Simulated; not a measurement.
# BiBa2Sb2, PBE: a self-consistent calculation at fixed positions

Program: an electronic-structure code (development build), plane waves with its own PAW datasets. The cell is strained, with displaced atoms. It was generated, and needn't be a real material.

## Input

Lengths are in Å, energies in eV and positions fractional. Keys for the starting density, mixing and convergence are left out.

```yaml
crystal:
  lattice:
    - [-2.51224, 3.943434, 4.733614]
    - [4.89766, -0.053058, -0.020321]
    - [2.427308, 4.014114, -4.829703]
  atoms:
    - { symbol: Bi, position: [0.014602, 0.033655, 0.972389] }
    - { symbol: Ba, position: [0.717274, 0.167574, 0.300126] }
    - { symbol: Ba, position: [0.232776, 0.785888, 0.723152] }
    - { symbol: Sb, position: [0.683799, 0.470696, 0.658732] }
    - { symbol: Sb, position: [0.269467, 0.486261, 0.314091] }
kpoints:
  mp_grid: { grid: [3, 4, 3], shift: [0.5, 0.0, 0.5] }
magnetization:
  spin_polarized: false
scf:
  occupations: { method: fermi_dirac }
  lower_state_search: "off"
hamiltonian:
  pseudopotentials: { kind: paw }
  xc: pbe
basis:
  ecutwfc: 420
```

## Result

- Free energy: -37268.1865 eV per cell, -7453.6373 eV per atom (its zero depends on the PAW datasets)
- Energy extrapolated to zero smearing: -37268.1604 eV per cell
- Valence electrons: 65
- k-points at the start of the run: 19
- Spin: not polarised

Electrons near each atom are the smooth valence density's integral over a sphere (radii in Å: Bi 1.40, Ba 1.40, Sb 1.40). The spheres may overlap, only waves up to 11 Å⁻¹ are summed, and the values aren't ionic charges.

| Atom | Electrons |
|---|---|
| Bi 1 | 12.81 |
| Ba 2 | 7.38 |
| Ba 3 | 7.41 |
| Sb 4 | 13.12 |
| Sb 5 | 13.09 |

Long-wave Fourier components of the smooth valence density, as its integral over the cell times exp(-iG·r), in electrons:

| h k l | d, Å | Re | Im |
|---|---|---|---|
| 0 0 1 | 6.186 | -3.26 | 1.44 |
| 1 0 0 | 6.035 | 5.02 | -2.25 |
| 1 0 -1 | 4.770 | 22.5 | -4.25 |
| 1 -1 -1 | 4.372 | -12.1 | 0.98 |
| 0 1 0 | 4.341 | -7.96 | -4.72 |
| 1 -1 0 | 4.211 | 5.05 | 1.19 |
| 0 1 1 | 4.130 | 11.0 | 1.32 |
| 1 0 1 | 3.977 | 4.81 | -2.00 |
| 0 1 -1 | 3.166 | 21.5 | -1.37 |
| 1 -1 -2 | 3.155 | 27.8 | -2.74 |
| 2 -1 -1 | 3.148 | 15.4 | 0.58 |
| 0 0 2 | 3.093 | -8.76 | 1.94 |
| 1 1 0 | 3.091 | 19.4 | 1.11 |
| 2 0 0 | 3.018 | -13.5 | -8.00 |

This state isn't known to be the ground state.
